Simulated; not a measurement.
# I6Si2, PBE: a self-consistent calculation at fixed positions

Program: an electronic-structure code (development build), plane waves with its own PAW datasets. The cell is strained, with displaced atoms. It was generated, and needn't be a real material.

## Input

Lengths are in Å, energies in eV and positions fractional. Keys for the starting density, mixing and convergence are left out.

```yaml
crystal:
  lattice:
    - [7.250643, -0.0353, 0.011933]
    - [-3.655892, 6.318594, 0.005908]
    - [-3.623143, 2.132176, 7.442992]
  atoms:
    - { symbol: I, position: [0.390404, 0.223611, 0.250634] }
    - { symbol: I, position: [0.77692, 0.876198, 0.286752] }
    - { symbol: I, position: [0.092723, 0.622381, 0.243934] }
    - { symbol: I, position: [0.620965, 0.767945, 0.763192] }
    - { symbol: I, position: [0.232593, 0.132217, 0.733731] }
    - { symbol: I, position: [0.940446, 0.379657, 0.737838] }
    - { symbol: Si, position: [0.079079, 0.935235, 0.143011] }
    - { symbol: Si, position: [0.933236, 0.044097, 0.871184] }
kpoints:
  mp_grid: { grid: [3, 3, 3], shift: [0.5, 0.5, 0.0] }
magnetization:
  spin_polarized: false
scf:
  occupations: { method: fermi_dirac }
  lower_state_search: "off"
hamiltonian:
  pseudopotentials: { kind: paw }
  xc: pbe
basis:
  ecutwfc: 420
```

## Result

- Free energy: -46349.0591 eV per cell, -5793.6324 eV per atom (its zero depends on the PAW datasets)
- Energy extrapolated to zero smearing: -46349.0591 eV per cell
- Valence electrons: 110
- k-points at the start of the run: 14
- Spin: not polarised

Electrons near each atom are the smooth valence density's integral over a sphere (radii in Å: I 1.40, Si 1.40). The spheres may overlap, only waves up to 11 Å⁻¹ are summed, and the values aren't ionic charges.

| Atom | Electrons |
|---|---|
| I 1 | 15.17 |
| I 2 | 15.07 |
| I 3 | 15.33 |
| I 4 | 15.20 |
| I 5 | 15.12 |
| I 6 | 15.28 |
| Si 7 | 4.19 |
| Si 8 | 4.15 |

Long-wave Fourier components of the smooth valence density, as its integral over the cell times exp(-iG·r), in electrons:

| h k l | d, Å | Re | Im |
|---|---|---|---|
| 0 0 1 | 7.445 | -0.24 | 0.08 |
| 1 -1 -1 | 6.072 | 18.4 | -3.39 |
| 0 1 0 | 6.058 | 8.73 | 0.03 |
| 1 0 0 | 6.034 | 13.0 | -2.20 |
| 1 -1 0 | 5.497 | 15.3 | 1.21 |
| 0 1 1 | 5.497 | 13.5 | 0.02 |
| 1 0 -1 | 5.448 | 6.60 | -2.88 |
| 1 -1 -2 | 4.180 | -0.91 | -7.22 |
| 1 0 1 | 4.176 | -4.48 | -0.40 |
| 0 1 -1 | 4.171 | -11.6 | 2.26 |
| 0 0 2 | 3.723 | -69.7 | 2.27 |
| 0 1 2 | 3.651 | -8.91 | 5.25 |
| 1 -2 -1 | 3.650 | -26.2 | 3.11 |
| 1 -1 1 | 3.648 | -14.9 | 1.54 |

This state isn't known to be the ground state.
